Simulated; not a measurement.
# Mg8Eu3, PBE: a self-consistent calculation at fixed positions

Program: an electronic-structure code (development build), plane waves with its own PAW datasets. The cell is a crystal's, with a point defect. It was generated, and needn't be a real material.

## Input

Lengths are in Å, energies in eV and positions fractional. Keys for the starting density, mixing and convergence are left out.

```yaml
crystal:
  lattice:
    - [3.19896, 5.674861, -0.168792]
    - [-3.278992, 5.721068, -0.026984]
    - [-0.229157, -0.182654, 10.404202]
  atoms:
    - { symbol: Mg, position: [0.784313, 0.914855, 0.260852] }
    - { symbol: Mg, position: [0.157801, 0.638973, 0.750893] }
    - { symbol: Mg, position: [0.391227, 0.765449, 0.253095] }
    - { symbol: Mg, position: [0.130647, 0.200377, 0.732998] }
    - { symbol: Mg, position: [0.829938, 0.365802, 0.210818] }
    - { symbol: Mg, position: [0.645856, 0.156538, 0.75874] }
    - { symbol: Eu, position: [0.299611, 0.321746, 0.045895] }
    - { symbol: Eu, position: [0.718076, 0.634325, 0.583079] }
    - { symbol: Eu, position: [0.711517, 0.665465, 0.944376] }
    - { symbol: Mg, position: [0.069312, 0.929411, 0.997775] }
    - { symbol: Mg, position: [0.933151, 0.060296, 0.496212] }
kpoints:
  mp_grid: { grid: [3, 3, 2], shift: [0.5, 0.0, 0.0] }
magnetization:
  spin_polarized: false
scf:
  occupations: { method: fermi_dirac }
  lower_state_search: "off"
hamiltonian:
  pseudopotentials: { kind: paw }
  xc: pbe
basis:
  ecutwfc: 420
```

## Result

- Free energy: -41667.5526 eV per cell, -3787.9593 eV per atom (its zero depends on the PAW datasets)
- Energy extrapolated to zero smearing: -41666.0966 eV per cell
- Valence electrons: 131
- k-points at the start of the run: 10
- Spin: not polarised

Electrons near each atom are the smooth valence density's integral over a sphere (radii in Å: Mg 1.40, Eu 1.40). The spheres may overlap, only waves up to 11 Å⁻¹ are summed, and the values aren't ionic charges.

| Atom | Electrons |
|---|---|
| Mg 1 | 8.77 |
| Mg 2 | 8.84 |
| Mg 3 | 8.78 |
| Mg 4 | 8.85 |
| Mg 5 | 8.84 |
| Mg 6 | 8.79 |
| Eu 7 | 14.68 |
| Eu 8 | 14.68 |
| Eu 9 | 14.69 |
| Mg 10 | 8.80 |
| Mg 11 | 8.79 |

Long-wave Fourier components of the smooth valence density, as its integral over the cell times exp(-iG·r), in electrons:

| h k l | d, Å | Re | Im |
|---|---|---|---|
| 0 0 1 | 10.392 | 17.6 | 9.08 |
| 1 1 0 | 5.695 | -4.87 | -9.03 |
| 0 1 0 | 5.665 | -1.92 | 8.08 |
| 1 0 0 | 5.591 | 10.4 | 17.7 |
| 0 0 2 | 5.196 | -4.59 | -13.0 |
| 1 1 -1 | 5.070 | -5.40 | 16.3 |
| 1 0 -1 | 5.042 | -6.86 | -20.8 |
| 0 1 1 | 5.019 | -3.55 | -9.83 |
| 0 1 -1 | 4.930 | -9.24 | 2.11 |
| 1 1 1 | 4.922 | -14.3 | -0.53 |
| 1 0 1 | 4.813 | -1.95 | -10.9 |
| 1 0 -2 | 3.916 | 7.11 | 2.90 |
| 1 1 -2 | 3.908 | -1.26 | -11.8 |
| 0 1 2 | 3.870 | -11.8 | 14.3 |

This state isn't known to be the ground state.
